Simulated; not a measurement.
# Pt2H8K4, PBE: a self-consistent calculation at fixed positions

Program: an electronic-structure code (development build), plane waves with its own PAW datasets. The cell is strained, with displaced atoms. It was generated, and needn't be a real material.

## Input

Lengths are in Å, energies in eV and positions fractional. Keys for the starting density, mixing and convergence are left out.

```yaml
crystal:
  lattice:
    - [5.547254, 0.060602, -0.074042]
    - [0.060602, 5.596437, -0.017358]
    - [-0.107243, -0.025142, 7.994577]
  atoms:
    - { symbol: Pt, position: [0.990184, 0.99904, 0.004985] }
    - { symbol: Pt, position: [0.492275, 0.502817, 0.508953] }
    - { symbol: H, position: [0.198925, 0.201038, 0.006339] }
    - { symbol: H, position: [0.310061, 0.698929, 0.495395] }
    - { symbol: H, position: [0.794957, 0.796191, 0.006675] }
    - { symbol: H, position: [0.693178, 0.299867, 0.501157] }
    - { symbol: H, position: [0.023427, 0.001502, 0.199176] }
    - { symbol: H, position: [0.511167, 0.507595, 0.693278] }
    - { symbol: H, position: [0.491456, 0.506867, 0.301459] }
    - { symbol: H, position: [0.992234, 0.020317, 0.812732] }
    - { symbol: K, position: [0.002161, 0.490498, 0.254379] }
    - { symbol: K, position: [0.02051, 0.51066, 0.742781] }
    - { symbol: K, position: [0.504932, 0.996477, 0.250459] }
    - { symbol: K, position: [0.499949, 0.000296, 0.739669] }
kpoints:
  mp_grid: { grid: [3, 3, 3], shift: [0.5, 0.0, 0.0] }
magnetization:
  spin_polarized: false
scf:
  occupations: { method: fermi_dirac }
  lower_state_search: "off"
hamiltonian:
  pseudopotentials: { kind: paw }
  xc: pbe
basis:
  ecutwfc: 420
```

## Result

- Free energy: -31328.8777 eV per cell, -2237.7770 eV per atom (its zero depends on the PAW datasets)
- Energy extrapolated to zero smearing: -31328.8777 eV per cell
- Valence electrons: 80
- k-points at the start of the run: 14
- Spin: not polarised

Electrons near each atom are the smooth valence density's integral over a sphere (radii in Å: Pt 1.40, H 0.66, K 1.40). The spheres may overlap, only waves up to 11 Å⁻¹ are summed, and the values aren't ionic charges.

| Atom | Electrons |
|---|---|
| Pt 1 | 17.58 |
| Pt 2 | 17.72 |
| H 3 | 0.72 |
| H 4 | 0.84 |
| H 5 | 0.75 |
| H 6 | 0.76 |
| H 7 | 0.77 |
| H 8 | 0.84 |
| H 9 | 0.71 |
| H 10 | 0.78 |
| K 11 | 7.84 |
| K 12 | 7.84 |
| K 13 | 7.84 |
| K 14 | 7.84 |

Long-wave Fourier components of the smooth valence density, as its integral over the cell times exp(-iG·r), in electrons:

| h k l | d, Å | Re | Im |
|---|---|---|---|
| 0 0 1 | 7.992 | -1.06 | 0.25 |
| 0 1 0 | 5.595 | 0.00 | 0.53 |
| 1 0 0 | 5.545 | -0.20 | -0.64 |
| 1 0 -1 | 4.614 | 30.6 | 2.95 |
| 0 1 -1 | 4.596 | 31.8 | 1.07 |
| 0 1 1 | 4.571 | 30.6 | -1.53 |
| 1 0 1 | 4.500 | 31.7 | 0.28 |
| 0 0 2 | 3.996 | 2.58 | -3.43 |
| 1 1 0 | 3.982 | 5.78 | 2.02 |
| 1 -1 0 | 3.897 | 5.62 | 2.91 |
| 1 1 -1 | 3.598 | -0.91 | -0.09 |
| 1 1 1 | 3.531 | -3.52 | 0.80 |
| 1 -1 -1 | 3.523 | 3.57 | -0.39 |
| 1 -1 1 | 3.482 | 3.98 | 0.03 |

This state isn't known to be the ground state.
